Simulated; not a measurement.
# HoSi2Os2, PBE: a self-consistent calculation at fixed positions

Program: an electronic-structure code (development build), plane waves with its own PAW datasets. The cell is a known structure type with other elements put in, at an estimated volume. It was generated, and needn't be a real material.

## Input

Lengths are in Å, energies in eV and positions fractional. Keys for the starting density, mixing and convergence are left out.

```yaml
crystal:
  lattice:
    - [0.0, 4.103169, 0.0]
    - [4.103169, 0.0, 0.0]
    - [2.051584, 2.051584, -4.863326]
  atoms:
    - { symbol: Ho, position: [0.0, 0.0, 0.0] }
    - { symbol: Si, position: [0.375, 0.375, 0.25] }
    - { symbol: Si, position: [0.625, 0.625, 0.75] }
    - { symbol: Os, position: [0.75, 0.25, 0.5] }
    - { symbol: Os, position: [0.25, 0.75, 0.5] }
kpoints:
  mp_grid: { grid: [5, 5, 4], shift: [0.0, 0.0, 0.0] }
magnetization:
  spin_polarized: false
scf:
  occupations: { method: cold, width: 0.0162 }
  lower_state_search: "off"
hamiltonian:
  pseudopotentials: { kind: paw }
  xc: pbe
basis:
  ecutwfc: 420
```

## Result

- Free energy: -35360.3528 eV per cell, -7072.0706 eV per atom (its zero depends on the PAW datasets)
- Energy extrapolated to zero smearing: -35360.3537 eV per cell
- Valence electrons: 61
- k-points at the start of the run: 33
- Spin: not polarised

Electrons near each atom are the smooth valence density's integral over a sphere (radii in Å: Ho 1.40, Si 1.40, Os 1.40). The spheres may overlap, only waves up to 11 Å⁻¹ are summed, and the values aren't ionic charges.

| Atom | Electrons |
|---|---|
| Ho 1 | 18.97 |
| Si 2 | 4.19 |
| Si 3 | 4.19 |
| Os 4 | 15.18 |
| Os 5 | 15.18 |

Long-wave Fourier components of the smooth valence density, as its integral over the cell times exp(-iG·r), in electrons:

| h k l | d, Å | Re | Im |
|---|---|---|---|
| 0 0 1 | 4.863 | -8.29 | 0.00 |
| 1 0 0 | 3.780 | 13.0 | 0.00 |
| 0 1 0 | 3.780 | 13.0 | 0.00 |
| 0 1 1 | 3.780 | 13.0 | 0.00 |
| 1 0 1 | 3.780 | 13.0 | 0.00 |
| 1 -1 0 | 2.901 | -2.33 | 0.00 |
| 1 1 1 | 2.901 | -2.33 | 0.00 |
| 0 1 2 | 2.544 | 12.9 | 0.00 |
| 0 1 -1 | 2.544 | 12.9 | 0.00 |
| 1 0 -1 | 2.544 | 12.9 | 0.00 |
| 1 0 2 | 2.544 | 12.9 | 0.00 |
| 1 1 0 | 2.492 | 26.2 | 0.00 |
| 1 1 2 | 2.492 | 26.2 | 0.00 |
| 1 -1 1 | 2.492 | 26.2 | 0.00 |

This state isn't known to be the ground state.
